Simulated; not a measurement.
# F12Br2MgPb, r2SCAN: a self-consistent calculation at fixed positions

Program: an electronic-structure code (development build), plane waves with its own PAW datasets. The cell is a stack of two films. It was generated, and needn't be a real material.

## Input

Lengths are in Å, energies in eV and positions fractional. Keys for the starting density, mixing and convergence are left out.

```yaml
crystal:
  lattice:
    - [4.99026, 0.005655, -0.000424]
    - [-0.007053, -6.146811, -0.114118]
    - [-0.00072, 0.155585, 8.144868]
  atoms:
    - { symbol: F, position: [0.651255, 0.34508, 0.459387] }
    - { symbol: F, position: [0.624993, 0.840976, 0.044244] }
    - { symbol: F, position: [0.259796, 0.122735, 0.236795] }
    - { symbol: F, position: [0.027581, 0.627555, 0.280285] }
    - { symbol: F, position: [0.76535, 0.041362, 0.406201] }
    - { symbol: F, position: [0.476902, 0.536707, 0.113662] }
    - { symbol: Br, position: [0.932304, 0.267284, 0.363343] }
    - { symbol: Br, position: [0.333941, 0.768252, 0.166027] }
    - { symbol: Mg, position: [0.752871, 0.231246, 0.657634] }
    - { symbol: Pb, position: [0.238364, 0.777849, 0.675029] }
    - { symbol: F, position: [0.878658, 0.959348, 0.594941] }
    - { symbol: F, position: [0.914134, 0.212122, 0.880418] }
    - { symbol: F, position: [0.46299, 0.055944, 0.712467] }
    - { symbol: F, position: [0.616375, 0.52869, 0.735959] }
    - { symbol: F, position: [0.135506, 0.68085, 0.905747] }
    - { symbol: F, position: [0.077506, 0.410947, 0.591426] }
kpoints:
  mp_grid: { grid: [4, 3, 3], shift: [0.5, 0.0, 0.0] }
magnetization:
  spin_polarized: false
scf:
  occupations: { method: fermi_dirac, width: 0.0206 }
  lower_state_search: "off"
hamiltonian:
  pseudopotentials: { kind: paw }
  xc: r2scan
basis:
  ecutwfc: 500
```

## Result

- Free energy: -29134.2383 eV per cell, -1820.8899 eV per atom (its zero depends on the PAW datasets)
- Energy extrapolated to zero smearing: -29134.2350 eV per cell
- Valence electrons: 122
- k-points at the start of the run: 18
- Spin: not polarised

Electrons near each atom are the smooth valence density's integral over a sphere (radii in Å: F 0.96, Br 1.40, Mg 1.40, Pb 1.40). The spheres may overlap, only waves up to 11 Å⁻¹ are summed, and the values aren't ionic charges.

| Atom | Electrons |
|---|---|
| F 1 | 6.90 |
| F 2 | 6.68 |
| F 3 | 6.64 |
| F 4 | 6.66 |
| F 5 | 6.86 |
| F 6 | 6.80 |
| Br 7 | 7.51 |
| Br 8 | 7.12 |
| Mg 9 | 10.52 |
| Pb 10 | 11.87 |
| F 11 | 6.80 |
| F 12 | 6.61 |
| F 13 | 6.76 |
| F 14 | 6.65 |
| F 15 | 6.67 |
| F 16 | 6.70 |

Long-wave Fourier components of the smooth valence density, as its integral over the cell times exp(-iG·r), in electrons:

| h k l | d, Å | Re | Im |
|---|---|---|---|
| 0 0 1 | 8.141 | -15.4 | 13.6 |
| 0 1 0 | 6.144 | 2.20 | -0.93 |
| 0 1 -1 | 4.995 | -6.63 | 16.5 |
| 1 0 0 | 4.990 | 4.02 | 6.25 |
| 0 1 1 | 4.817 | -3.43 | 20.8 |
| 1 0 -1 | 4.255 | -4.90 | -12.9 |
| 1 0 1 | 4.254 | -15.0 | -11.3 |
| 0 0 2 | 4.070 | -13.3 | -17.1 |
| 1 -1 0 | 3.878 | -24.0 | 9.45 |
| 1 1 0 | 3.869 | 22.5 | 0.86 |
| 1 -1 1 | 3.533 | 9.56 | -10.2 |
| 1 1 -1 | 3.527 | -7.53 | -22.7 |
| 1 -1 -1 | 3.469 | 9.48 | 18.6 |
| 1 1 1 | 3.462 | -6.32 | 5.60 |

This state isn't known to be the ground state.
